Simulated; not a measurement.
# Cl8, PBE: a self-consistent calculation at fixed positions

Program: an electronic-structure code (development build), plane waves with its own PAW datasets. The cell is a known structure type with other elements put in, then strained and with its atoms displaced. It was generated, and needn't be a real material.

## Input

Lengths are in Å, energies in eV and positions fractional. Keys for the starting density, mixing and convergence are left out.

```yaml
crystal:
  lattice:
    - [3.654678, 0.0139, 0.041795]
    - [1.805821, -6.219492, -0.009358]
    - [-0.093173, -0.043569, -8.771375]
  atoms:
    - { symbol: Cl, position: [0.617885, 0.848313, 0.786884] }
    - { symbol: Cl, position: [0.429427, 0.157039, 0.250299] }
    - { symbol: Cl, position: [0.173739, 0.700244, 0.441142] }
    - { symbol: Cl, position: [0.873795, 0.338468, 0.926145] }
    - { symbol: Cl, position: [0.865712, 0.280344, 0.582547] }
    - { symbol: Cl, position: [0.104092, 0.708596, 0.071915] }
    - { symbol: Cl, position: [0.273613, 0.50307, 0.729545] }
    - { symbol: Cl, position: [0.803286, 0.474556, 0.26126] }
kpoints:
  mp_grid: { grid: [5, 3, 2], shift: [0.5, 0.0, 0.5] }
magnetization:
  spin_polarized: false
scf:
  occupations: { method: fermi_dirac, width: 0.0181 }
  lower_state_search: "off"
hamiltonian:
  pseudopotentials: { kind: paw }
  xc: pbe
basis:
  ecutwfc: 420
```

## Result

- Free energy: -8629.2539 eV per cell, -1078.6567 eV per atom (its zero depends on the PAW datasets)
- Energy extrapolated to zero smearing: -8629.2428 eV per cell
- Valence electrons: 56
- k-points at the start of the run: 15
- Spin: not polarised

Electrons near each atom are the smooth valence density's integral over a sphere (radii in Å: Cl 1.28). The spheres may overlap, only waves up to 11 Å⁻¹ are summed, and the values aren't ionic charges.

| Atom | Electrons |
|---|---|
| Cl 1 | 5.91 |
| Cl 2 | 5.91 |
| Cl 3 | 5.92 |
| Cl 4 | 5.93 |
| Cl 5 | 5.93 |
| Cl 6 | 5.90 |
| Cl 7 | 5.84 |
| Cl 8 | 5.84 |

Long-wave Fourier components of the smooth valence density, as its integral over the cell times exp(-iG·r), in electrons:

| h k l | d, Å | Re | Im |
|---|---|---|---|
| 0 0 1 | 8.769 | 0.17 | 0.73 |
| 0 1 0 | 6.226 | -12.4 | -0.38 |
| 0 1 1 | 5.100 | -0.54 | 0.98 |
| 0 1 -1 | 5.054 | 1.33 | 1.97 |
| 0 0 2 | 4.385 | -6.57 | 0.86 |
| 0 1 2 | 3.601 | -1.59 | 2.71 |
| 0 1 -2 | 3.569 | 1.63 | 1.83 |
| 1 0 0 | 3.513 | 4.73 | 0.75 |
| 1 1 0 | 3.499 | 0.34 | 0.68 |
| 1 0 -1 | 3.288 | 2.47 | 2.38 |
| 1 1 -1 | 3.271 | -4.39 | -1.31 |
| 1 0 1 | 3.234 | -1.24 | 1.28 |
| 1 1 1 | 3.230 | -2.10 | 0.35 |
| 0 2 0 | 3.113 | -6.62 | 1.71 |

This state isn't known to be the ground state.
